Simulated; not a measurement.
# Pr3Be, PBE +U: a self-consistent calculation at fixed positions

Program: an electronic-structure code (development build), plane waves with its own PAW datasets. The cell is a known structure type with other elements put in, at an estimated volume. It was generated, and needn't be a real material.

## Input

Lengths are in Å, energies in eV and positions fractional. Keys for the starting density, mixing and convergence are left out.

```yaml
crystal:
  lattice:
    - [4.66754542, 0.0, 0.0]
    - [0.0, 4.66754542, 0.0]
    - [0.0, 0.0, 4.66754542]
  atoms:
    - { symbol: Pr, position: [0.0, 0.5, 0.5] }
    - { symbol: Pr, position: [0.5, 0.0, 0.5] }
    - { symbol: Pr, position: [0.5, 0.5, 0.0] }
    - { symbol: Be, position: [0.0, 0.0, 0.0] }
kpoints:
  mp_grid: { grid: [4, 4, 4], shift: [0.5, 0.5, 0.5] }
magnetization:
  spin_polarized: true
scf:
  occupations: { method: fermi_dirac }
hamiltonian:
  pseudopotentials: { kind: paw }
  xc: pbe
  hubbard:
    projectors: all-electron-ortho-atomic
    sites: [{ species: Pr, l: f, u_eff: 3.96 }]
basis:
  ecutwfc: 420
```

## Result

- Free energy: -20893.4646 eV per cell, -5223.3661 eV per atom (its zero depends on the PAW datasets)
- Energy extrapolated to zero smearing: -20893.3897 eV per cell
- Valence electrons: 41
- k-points at the start of the run: 32 (the crystal's symmetry wasn't imposed)
- Spin: collinear
- Total spin moment of the cell: about 6.7 μB

Electrons near each atom are the smooth valence density's integral over a sphere (radii in Å: Pr 1.40, Be 1.31). The spheres may overlap, only waves up to 11 Å⁻¹ are summed, and the values aren't ionic charges. The spin moments are the program's own, from other spheres that don't overlap.

| Atom | Electrons | Spin moment, μB |
|---|---|---|
| Pr 1 | 10.59 | 2.14 |
| Pr 2 | 10.59 | 2.14 |
| Pr 3 | 10.59 | 2.14 |
| Be 4 | 1.50 | -0.03 |

Long-wave Fourier components of the smooth valence density, as its integral over the cell times exp(-iG·r), in electrons:

| h k l | d, Å | Re | Im |
|---|---|---|---|
| 0 0 1 | 4.668 | -7.60 | 0.00 |
| 0 1 0 | 4.668 | -7.60 | 0.00 |
| 1 0 0 | 4.668 | -7.60 | 0.00 |
| 0 1 1 | 3.300 | -5.56 | 0.00 |
| 0 1 -1 | 3.300 | -5.56 | 0.00 |
| 1 0 1 | 3.300 | -5.56 | 0.00 |
| 1 0 -1 | 3.300 | -5.56 | 0.00 |
| 1 1 0 | 3.300 | -5.56 | 0.00 |
| 1 -1 0 | 3.300 | -5.56 | 0.00 |
| 1 1 1 | 2.695 | 14.4 | 0.00 |
| 1 1 -1 | 2.695 | 14.4 | 0.00 |
| 1 -1 1 | 2.695 | 14.4 | 0.00 |
| 1 -1 -1 | 2.695 | 14.4 | 0.00 |
| 0 0 2 | 2.334 | 10.8 | 0.00 |

This state isn't known to be the ground state. An open f shell has many self-consistent states, and a run often ends in a higher one.
